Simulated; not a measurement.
# MnNbF6, r2SCAN: a self-consistent calculation at fixed positions

Program: an electronic-structure code (development build), plane waves with its own PAW datasets. The cell is disordered. It was generated, and needn't be a real material.

## Input

Lengths are in Å, energies in eV and positions fractional. Keys for the starting density, mixing and convergence are left out.

```yaml
crystal:
  lattice:
    - [5.531319, 0.209685, 0.046075]
    - [0.812868, 4.864593, -0.675389]
    - [-0.43678, 1.071496, 4.820316]
  atoms:
    - { symbol: Mn, position: [0.87457, 0.818408, 0.025967] }
    - { symbol: Nb, position: [0.038117, 0.249884, 0.509472] }
    - { symbol: F, position: [0.495872, 0.173885, 0.214538] }
    - { symbol: F, position: [0.274796, 0.686377, 0.674562] }
    - { symbol: F, position: [0.496166, 0.702285, 0.34404] }
    - { symbol: F, position: [0.540025, 0.276876, 0.620701] }
    - { symbol: F, position: [0.551767, 0.48863, 0.956872] }
    - { symbol: F, position: [0.331082, 0.918084, 0.990668] }
kpoints:
  mp_grid: { grid: [4, 4, 4], shift: [0.0, 0.5, 0.5] }
magnetization:
  spin_polarized: false
scf:
  occupations: { method: fermi_dirac }
  lower_state_search: "off"
hamiltonian:
  pseudopotentials: { kind: paw }
  xc: r2scan
basis:
  ecutwfc: 500
```

## Result

- Free energy: -13302.3369 eV per cell, -1662.7921 eV per atom (its zero depends on the PAW datasets)
- Energy extrapolated to zero smearing: -13302.1034 eV per cell
- Valence electrons: 70
- k-points at the start of the run: 32
- Spin: not polarised

Electrons near each atom are the smooth valence density's integral over a sphere (radii in Å: Mn 1.40, Nb 1.40, F 0.96). The spheres may overlap, only waves up to 11 Å⁻¹ are summed, and the values aren't ionic charges.

| Atom | Electrons |
|---|---|
| Mn 1 | 13.43 |
| Nb 2 | 10.45 |
| F 3 | 6.49 |
| F 4 | 6.51 |
| F 5 | 6.49 |
| F 6 | 6.51 |
| F 7 | 6.47 |
| F 8 | 6.50 |

Long-wave Fourier components of the smooth valence density, as the integral over the cell of the density times exp(-iG·r), in electrons:

| h k l | d, Å | Re | Im |
|---|---|---|---|
| 1 0 0 | 5.404 | -11.2 | -2.03 |
| 0 0 1 | 4.928 | 5.78 | -0.93 |
| 0 1 0 | 4.862 | 1.91 | 4.75 |
| 1 1 0 | 4.050 | 7.34 | 1.80 |
| 1 0 -1 | 3.809 | -6.72 | 4.75 |
| 0 1 1 | 3.611 | 8.23 | 11.8 |
| 1 0 1 | 3.494 | 3.85 | 11.2 |
| 0 1 -1 | 3.329 | 6.32 | 22.4 |
| 1 -1 0 | 3.295 | 6.00 | -4.17 |
| 1 1 1 | 3.133 | -4.09 | 18.6 |
| 1 1 -1 | 3.125 | -0.88 | -0.26 |
| 1 -1 -1 | 2.886 | 8.50 | -12.1 |
| 2 0 0 | 2.702 | 16.5 | 7.64 |
| 1 -1 1 | 2.612 | 9.15 | -18.1 |

This state isn't known to be the ground state. Spin polarisation was switched off, and a magnetic state may lie much lower.
